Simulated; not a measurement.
# NaHg4As3, PBEsol with spin-orbit coupling: a self-consistent calculation at fixed positions

Program: an electronic-structure code (development build), plane waves with its own PAW datasets. The cell is a crystal's, with a point defect. It was generated, and needn't be a real material.

## Input

Lengths are in Å, energies in eV and positions fractional. Keys for the starting density, mixing and convergence are left out.

```yaml
crystal:
  lattice:
    - [2.376575, 4.088633, -0.046118]
    - [-2.37707, 4.088918, -0.027997]
    - [-0.047442, -2.838265, 12.286473]
  atoms:
    - { symbol: Na, position: [0.513221, 0.448759, 0.494796] }
    - { symbol: Hg, position: [0.097461, 0.083875, 0.271262] }
    - { symbol: Hg, position: [0.863465, 0.935641, 0.702267] }
    - { symbol: Hg, position: [0.316948, 0.33736, 0.900506] }
    - { symbol: As, position: [0.696872, 0.702533, 0.097467] }
    - { symbol: As, position: [0.194037, 0.250324, 0.667612] }
    - { symbol: As, position: [0.784471, 0.772787, 0.334661] }
    - { symbol: Hg, position: [0.002475, 0.977209, 0.99699] }
kpoints:
  mp_grid: { grid: [5, 5, 2], shift: [0.5, 0.5, 0.5] }
magnetization:
  noncollinear: true
  spin_orbit: true
scf:
  occupations: { method: fermi_dirac }
hamiltonian:
  pseudopotentials: { kind: paw_fr }
  xc: pbesol
basis:
  ecutwfc: 420
```

## Result

- Free energy: -70745.3354 eV per cell, -8843.1669 eV per atom (its zero depends on the PAW datasets)
- Energy extrapolated to zero smearing: -70745.2822 eV per cell
- Valence electrons: 134
- k-points at the start of the run: 25
- Spin: spinor wavefunctions, with every site's spin moment under 0.01 μB

Electrons near each atom are the smooth valence density's integral over a sphere (radii in Å: Na 1.40, Hg 1.40, As 1.40). The spheres may overlap, only waves up to 11 Å⁻¹ are summed, and the values aren't ionic charges.

| Atom | Electrons |
|---|---|
| Na 1 | 8.13 |
| Hg 2 | 18.46 |
| Hg 3 | 18.51 |
| Hg 4 | 18.49 |
| As 5 | 13.60 |
| As 6 | 13.84 |
| As 7 | 13.77 |
| Hg 8 | 18.52 |

Long-wave Fourier components of the smooth valence density, as its integral over the cell times exp(-iG·r), in electrons:

| h k l | d, Å | Re | Im |
|---|---|---|---|
| 0 0 1 | 12.260 | 15.4 | 2.45 |
| 0 0 2 | 6.130 | -9.18 | 0.24 |
| 0 0 3 | 4.087 | 41.9 | 7.39 |
| 0 1 0 | 4.083 | 25.6 | -3.77 |
| 1 0 0 | 4.077 | 26.9 | 0.73 |
| 1 1 -1 | 4.071 | 33.9 | 3.77 |
| 1 0 -1 | 4.024 | -8.01 | -3.25 |
| 0 1 -1 | 4.013 | -14.9 | 5.59 |
| 1 1 0 | 3.975 | -7.00 | 9.98 |
| 1 1 -2 | 3.761 | 30.2 | 5.67 |
| 0 1 1 | 3.749 | 26.0 | -0.81 |
| 1 0 1 | 3.730 | 20.1 | -7.57 |
| 1 0 -2 | 3.612 | -29.8 | 4.28 |
| 0 1 -2 | 3.592 | -26.7 | 8.73 |

This state isn't known to be the ground state.
